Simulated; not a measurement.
# S4Eu2Cu3, PBE +U: a self-consistent calculation at fixed positions

Program: an electronic-structure code (development build), plane waves with its own PAW datasets. The cell is a known structure type with other elements put in, at an estimated volume. It was generated, and needn't be a real material.

## Input

Lengths are in Å, energies in eV and positions fractional. Keys for the starting density, mixing and convergence are left out.

```yaml
crystal:
  lattice:
    - [2.99231833, 0.0, 5.06377012]
    - [2.99351089, -6.68828976, 0.0]
    - [2.99470345, 0.0, -5.06377012]
  atoms:
    - { symbol: S, position: [0.557, 0.214, 0.22] }
    - { symbol: S, position: [0.229, 0.214, 0.566] }
    - { symbol: S, position: [0.443, 0.786, 0.78] }
    - { symbol: S, position: [0.771, 0.786, 0.434] }
    - { symbol: Eu, position: [0.163, 0.674, 0.163] }
    - { symbol: Eu, position: [0.837, 0.326, 0.837] }
    - { symbol: Cu, position: [0.5, 0.0, 0.5] }
    - { symbol: Cu, position: [0.0, 0.0, 0.5] }
    - { symbol: Cu, position: [0.5, 0.0, 0.0] }
kpoints:
  mp_grid: { grid: [4, 3, 4], shift: [0.5, 0.5, 0.5] }
magnetization:
  spin_polarized: true
scf:
  occupations: { method: fermi_dirac }
hamiltonian:
  pseudopotentials: { kind: paw }
  xc: pbe
  hubbard:
    projectors: all-electron-ortho-atomic
    sites:
      - { species: Cu, l: d, u: 2.25, j: 0.57 }
      - { species: Eu, l: f, u: 6.28, j: 0.66 }
basis:
  ecutwfc: 420
```

## Result

- Free energy: -41019.8658 eV per cell, -4557.7629 eV per atom (its zero depends on the PAW datasets)
- Energy extrapolated to zero smearing: -41019.7777 eV per cell
- Valence electrons: 115
- k-points at the start of the run: 24
- Spin: collinear
- Total spin moment of the cell: about 14.3 μB

Electrons near each atom are the smooth valence density's integral over a sphere (radii in Å: S 1.32, Eu 1.40, Cu 1.40). The spheres may overlap, only waves up to 11 Å⁻¹ are summed, and the values aren't ionic charges. The spin moments are the program's own, from other spheres that don't overlap.

| Atom | Electrons | Spin moment, μB |
|---|---|---|
| S 1 | 5.48 | -0.02 |
| S 2 | 5.48 | -0.02 |
| S 3 | 5.48 | -0.02 |
| S 4 | 5.48 | -0.02 |
| Eu 5 | 14.74 | 7.02 |
| Eu 6 | 14.74 | 7.02 |
| Cu 7 | 19.05 | 0.02 |
| Cu 8 | 18.99 | -0.01 |
| Cu 9 | 19.13 | -0.01 |

Long-wave Fourier components of the smooth valence density, as its integral over the cell times exp(-iG·r), in electrons:

| h k l | d, Å | Re | Im |
|---|---|---|---|
| 0 1 0 | 6.688 | 44.6 | 0.00 |
| 1 0 -1 | 5.064 | -0.02 | 0.00 |
| 0 0 1 | 4.810 | -9.83 | 0.00 |
| 0 1 1 | 4.810 | -9.83 | 0.00 |
| 1 0 0 | 4.809 | -10.5 | 0.00 |
| 1 1 0 | 4.809 | -10.5 | 0.00 |
| 1 1 -1 | 4.037 | -28.9 | 0.00 |
| 1 -1 -1 | 4.037 | -28.9 | 0.00 |
| 0 1 -1 | 3.372 | -34.0 | 0.00 |
| 0 2 1 | 3.372 | -34.0 | 0.00 |
| 1 2 0 | 3.372 | -33.7 | 0.00 |
| 1 -1 0 | 3.372 | -33.7 | 0.00 |
| 0 2 0 | 3.344 | 21.9 | 0.00 |
| 1 1 1 | 2.994 | 15.5 | 0.00 |

This state isn't known to be the ground state.
